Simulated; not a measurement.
# Sm6Se8, r2SCAN: a self-consistent calculation at fixed positions

Program: an electronic-structure code (development build), plane waves with its own PAW datasets. The cell is a known structure type with other elements put in, at an estimated volume. It was generated, and needn't be a real material.

## Input

Lengths are in Å, energies in eV and positions fractional. Keys for the starting density, mixing and convergence are left out.

```yaml
crystal:
  lattice:
    - [-4.380829, 4.380829, 4.380829]
    - [4.380829, -4.380829, 4.380829]
    - [4.380829, 4.380829, -4.380829]
  atoms:
    - { symbol: Sm, position: [0.25, 0.625, 0.375] }
    - { symbol: Sm, position: [0.375, 0.25, 0.625] }
    - { symbol: Sm, position: [0.75, 0.875, 0.125] }
    - { symbol: Sm, position: [0.125, 0.75, 0.875] }
    - { symbol: Sm, position: [0.625, 0.375, 0.25] }
    - { symbol: Sm, position: [0.875, 0.125, 0.75] }
    - { symbol: Se, position: [0.144, 0.144, 0.144] }
    - { symbol: Se, position: [0.856, 0.5, 0.0] }
    - { symbol: Se, position: [0.5, 0.0, 0.356] }
    - { symbol: Se, position: [0.0, 0.856, 0.5] }
    - { symbol: Se, position: [0.356, 0.5, 0.0] }
    - { symbol: Se, position: [0.644, 0.644, 0.644] }
    - { symbol: Se, position: [0.0, 0.356, 0.5] }
    - { symbol: Se, position: [0.5, 0.0, 0.856] }
kpoints:
  mp_grid: { grid: [3, 3, 3], shift: [0.5, 0.5, 0.5] }
magnetization:
  spin_polarized: false
scf:
  occupations: { method: gaussian, width: 0.1452 }
  lower_state_search: standard
hamiltonian:
  pseudopotentials: { kind: paw }
  xc: r2scan
basis:
  ecutwfc: 500
```

## Result

- Free energy: -93374.5234 eV per cell, -6669.6088 eV per atom (its zero depends on the PAW datasets)
- Energy extrapolated to zero smearing: -93374.2380 eV per cell
- Valence electrons: 224
- k-points at the start of the run: 14 (the crystal's symmetry wasn't imposed)
- Spin: not polarised

Electrons near each atom are the smooth valence density's integral over a sphere (radii in Å: Sm 1.40, Se 1.40). The spheres may overlap, only waves up to 11 Å⁻¹ are summed, and the values aren't ionic charges.

| Atom | Electrons |
|---|---|
| Sm 1 | 13.65 |
| Sm 2 | 13.65 |
| Sm 3 | 13.65 |
| Sm 4 | 13.65 |
| Sm 5 | 13.65 |
| Sm 6 | 13.65 |
| Se 7 | 15.23 |
| Se 8 | 15.23 |
| Se 9 | 15.23 |
| Se 10 | 15.23 |
| Se 11 | 15.23 |
| Se 12 | 15.23 |
| Se 13 | 15.23 |
| Se 14 | 15.23 |

Long-wave Fourier components of the smooth valence density, as the integral over the cell of the density times exp(-iG·r), in electrons:

| h k l | d, Å | Re | Im |
|---|---|---|---|
| 0 1 1 | 3.577 | -9.87 | 4.77 |
| 0 1 -2 | 3.577 | -9.87 | 4.77 |
| 1 0 1 | 3.577 | -9.89 | 4.75 |
| 1 0 -2 | 3.577 | 9.89 | -4.75 |
| 1 -2 0 | 3.577 | -9.87 | 4.76 |
| 1 -2 1 | 3.577 | 9.87 | -4.76 |
| 2 -1 0 | 3.577 | 9.87 | 4.77 |
| 2 -1 -1 | 3.577 | 9.87 | 4.77 |
| 0 2 -1 | 3.577 | 9.87 | 4.76 |
| 1 1 0 | 3.577 | -9.87 | 4.77 |
| 1 1 -2 | 3.577 | 9.87 | -4.77 |
| 2 0 -1 | 3.577 | -9.89 | -4.75 |
| 0 0 2 | 3.098 | 16.4 | 0.00 |
| 0 2 0 | 3.098 | 16.4 | -0.02 |

This state isn't known to be the ground state. Spin polarisation was switched off, and a magnetic state may lie much lower.
